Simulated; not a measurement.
# Mn4GdLi, PBE: a self-consistent calculation at fixed positions

Program: an electronic-structure code (development build), plane waves with its own PAW datasets. The cell is a known structure type with other elements put in, at an estimated volume. It was generated, and needn't be a real material.

## Input

Lengths are in Å, energies in eV and positions fractional. Keys for the starting density, mixing and convergence are left out.

```yaml
crystal:
  lattice:
    - [4.04992648, 0.0, 0.0]
    - [-2.02496324, 3.50734087, 0.0]
    - [0.0, 0.0, 6.44678339]
  atoms:
    - { symbol: Mn, position: [0.6667, 0.3333, 0.22249], spin: 4.5 }
    - { symbol: Mn, position: [0.6666, 0.3333, 0.77751], spin: 4.5 }
    - { symbol: Mn, position: [0.3333, 0.6667, 0.30839], spin: 4.5 }
    - { symbol: Mn, position: [0.3334, 0.6667, 0.69161], spin: 4.5 }
    - { symbol: Gd, position: [0.0, 0.0, 0.0], spin: 7.0 }
    - { symbol: Li, position: [0.0, 0.0, 0.5], spin: 0.0 }
kpoints:
  mp_grid: { grid: [5, 5, 3], shift: [0.0, 0.0, 0.0] }
magnetization:
  spin_polarized: true
scf:
  occupations: { method: fermi_dirac }
hamiltonian:
  pseudopotentials: { kind: paw }
  xc: pbe
basis:
  ecutwfc: 420
```

## Result

- Free energy: -25129.7321 eV per cell, -4188.2887 eV per atom (its zero depends on the PAW datasets)
- Energy extrapolated to zero smearing: -25129.6117 eV per cell
- Valence electrons: 81
- k-points at the start of the run: 38 (the crystal's symmetry wasn't imposed)
- Spin: collinear
- Total spin moment of the cell: about 7.1 μB

Electrons near each atom are the smooth valence density's integral over a sphere (radii in Å: Mn 1.40, Gd 1.40, Li 1.40). The spheres may overlap, only waves up to 11 Å⁻¹ are summed, and the values aren't ionic charges. The spin moments are the program's own, from other spheres that don't overlap.

| Atom | Electrons | Spin moment, μB |
|---|---|---|
| Mn 1 | 14.68 | -2.14 |
| Mn 2 | 14.68 | 2.10 |
| Mn 3 | 14.60 | 2.44 |
| Mn 4 | 14.60 | -2.44 |
| Gd 5 | 16.06 | 6.91 |
| Li 6 | 3.08 | 0.00 |

Long-wave Fourier components of the smooth valence density, as its integral over the cell times exp(-iG·r), in electrons:

| h k l | d, Å | Re | Im |
|---|---|---|---|
| 0 0 1 | 6.447 | 7.88 | 0.00 |
| 0 1 0 | 3.507 | -8.75 | -0.04 |
| 1 0 0 | 3.507 | -8.76 | 0.04 |
| 1 -1 0 | 3.507 | -8.76 | -0.04 |
| 0 0 2 | 3.223 | -23.4 | 0.00 |
| 0 1 1 | 3.081 | 10.7 | -9.72 |
| 0 1 -1 | 3.081 | 10.7 | -9.71 |
| 1 0 1 | 3.081 | 10.7 | 9.70 |
| 1 0 -1 | 3.081 | 10.7 | 9.72 |
| 1 -1 1 | 3.081 | 10.7 | -9.70 |
| 1 -1 -1 | 3.081 | 10.7 | -9.72 |
| 0 1 2 | 2.373 | 24.5 | 2.99 |
| 0 1 -2 | 2.373 | 24.6 | 3.00 |
| 1 0 2 | 2.373 | 24.6 | -3.00 |

This state isn't known to be the ground state.
